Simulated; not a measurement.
# LiCuO2, CAM-B3LYP: a self-consistent calculation at fixed positions

Program: an electronic-structure code (development build), plane waves with its own PAW datasets. The cell is a known structure type with other elements put in, at an estimated volume. It was generated, and needn't be a real material.

## Input

Lengths are in Å, energies in eV and positions fractional. Keys for the starting density, mixing and convergence are left out.

```yaml
crystal:
  lattice:
    - [1.394345, 2.415075, 0.0]
    - [-1.394345, 2.415075, 0.0]
    - [0.0, -1.610046, 4.719022]
  atoms:
    - { symbol: Li, position: [0.0, 0.0, 0.0] }
    - { symbol: Cu, position: [0.5, 0.5, 0.5], spin: 1.0 }
    - { symbol: O, position: [0.2375, 0.2375, 0.7125] }
    - { symbol: O, position: [0.7625, 0.7625, 0.2875] }
kpoints:
  mp_grid: { grid: [7, 7, 4], shift: [0, 0, 0] }
magnetization:
  spin_polarized: true
scf:
  occupations: { method: fermi_dirac, width: 0.1156 }
hamiltonian:
  pseudopotentials: { kind: paw }
  xc: cam_b3lyp
basis:
  ecutwfc: 420
```

## Result

- Free energy: -7975.6665 eV per cell, -1993.9166 eV per atom (its zero depends on the PAW datasets)
- Energy extrapolated to zero smearing: -7975.6665 eV per cell
- Valence electrons: 34
- k-points at the start of the run: 60
- Spin: collinear
- Total spin moment of the cell: about 2.0 μB

Electrons near each atom are the smooth valence density's integral over a sphere (radii in Å: Li 1.40, Cu 1.40, O 0.95). The spheres may overlap, only waves up to 11 Å⁻¹ are summed, and the values aren't ionic charges. The spin moments are the program's own, from other spheres that don't overlap.

| Atom | Electrons | Spin moment, μB |
|---|---|---|
| Li 1 | 3.37 | 0.01 |
| Cu 2 | 20.10 | 1.14 |
| O 3 | 5.82 | 0.41 |
| O 4 | 5.82 | 0.41 |

Long-wave Fourier components of the smooth valence density, as its integral over the cell times exp(-iG·r), in electrons:

| h k l | d, Å | Re | Im |
|---|---|---|---|
| 0 0 1 | 4.719 | -16.8 | 0.00 |
| 0 1 0 | 2.381 | -10.5 | 0.00 |
| 1 1 -1 | 2.381 | -10.5 | 0.00 |
| 1 0 0 | 2.381 | -10.5 | 0.00 |
| 0 0 2 | 2.360 | 7.64 | 0.00 |
| 0 1 -1 | 2.286 | 6.88 | 0.00 |
| 1 0 -1 | 2.286 | 6.88 | 0.00 |
| 1 1 0 | 2.286 | 6.88 | 0.00 |
| 0 1 1 | 1.995 | 18.6 | 0.00 |
| 1 1 -2 | 1.995 | 18.6 | 0.00 |
| 1 0 1 | 1.995 | 18.6 | 0.00 |
| 0 1 -2 | 1.837 | -7.06 | 0.00 |
| 1 1 1 | 1.837 | -7.06 | 0.00 |
| 1 0 -2 | 1.837 | -7.06 | 0.00 |

This state isn't known to be the ground state.
